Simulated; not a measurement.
# O4Bi2K2, HSE06: a self-consistent calculation at fixed positions

Program: an electronic-structure code (development build), plane waves with its own PAW datasets. The cell is strained, with displaced atoms. It was generated, and needn't be a real material.

## Input

Lengths are in Å, energies in eV and positions fractional. Keys for the starting density, mixing and convergence are left out.

```yaml
crystal:
  lattice:
    - [3.982992, 3.997206, 0.00335]
    - [3.939032, -3.953647, -0.029938]
    - [3.475425, -0.001626, -4.913109]
  atoms:
    - { symbol: O, position: [0.565144, 0.913134, 0.736613] }
    - { symbol: O, position: [0.076852, 0.436676, 0.822487] }
    - { symbol: O, position: [0.47735, 0.113212, 0.266604] }
    - { symbol: O, position: [0.926824, 0.551879, 0.201417] }
    - { symbol: Bi, position: [0.173027, 0.868744, 0.747769] }
    - { symbol: Bi, position: [0.818924, 0.147805, 0.283467] }
    - { symbol: K, position: [0.620699, 0.385153, 0.716738] }
    - { symbol: K, position: [0.365616, 0.60293, 0.256536] }
kpoints:
  mp_grid: { grid: [2, 2, 2], shift: [0, 0, 0] }
magnetization:
  spin_polarized: false
scf:
  occupations: { method: fermi_dirac }
hamiltonian:
  pseudopotentials: { kind: paw }
  xc: hse06
basis:
  ecutwfc: 420
```

## Result

The hybrid ran on the mesh above. Its free energy and density were then corrected to a 4×4×4 mesh, by adding the change that a PBE run showed between the two meshes.

- Free energy: -30145.3421 eV per cell, -3768.1678 eV per atom (its zero depends on the PAW datasets)
- Valence electrons: 72
- k-points at the start of the run: 8
- Spin: not polarised

Electrons near each atom are the smooth valence density's integral over a sphere (radii in Å: O 0.95, Bi 1.40, K 1.40). The spheres may overlap, only waves up to 11 Å⁻¹ are summed, and the values aren't ionic charges.

| Atom | Electrons |
|---|---|
| O 1 | 5.65 |
| O 2 | 5.59 |
| O 3 | 5.70 |
| O 4 | 5.67 |
| Bi 5 | 12.65 |
| Bi 6 | 12.99 |
| K 7 | 7.90 |
| K 8 | 7.89 |

Long-wave Fourier components of the smooth valence density, as the integral over the cell of the density times exp(-iG·r), in electrons:

| h k l | d, Å | Re | Im |
|---|---|---|---|
| 1 0 0 | 5.044 | -0.28 | 1.17 |
| 0 1 0 | 4.976 | 2.16 | -2.32 |
| 0 0 1 | 4.901 | -1.14 | -0.23 |
| 1 0 1 | 4.732 | 16.3 | -2.90 |
| 0 1 1 | 4.720 | -15.8 | 4.55 |
| 1 -1 0 | 3.975 | -20.4 | 0.10 |
| 1 1 1 | 3.943 | 1.79 | -1.13 |
| 1 1 0 | 3.226 | 8.54 | 2.12 |
| 1 -1 -1 | 3.100 | -12.3 | -1.80 |
| 1 -1 1 | 3.075 | 10.1 | 2.02 |
| 1 1 2 | 2.939 | -11.4 | -1.51 |
| 1 0 -1 | 2.921 | -4.06 | -2.48 |
| 0 1 -1 | 2.897 | 3.67 | -0.25 |
| 2 0 1 | 2.814 | 34.2 | -0.96 |

This state isn't known to be the ground state.
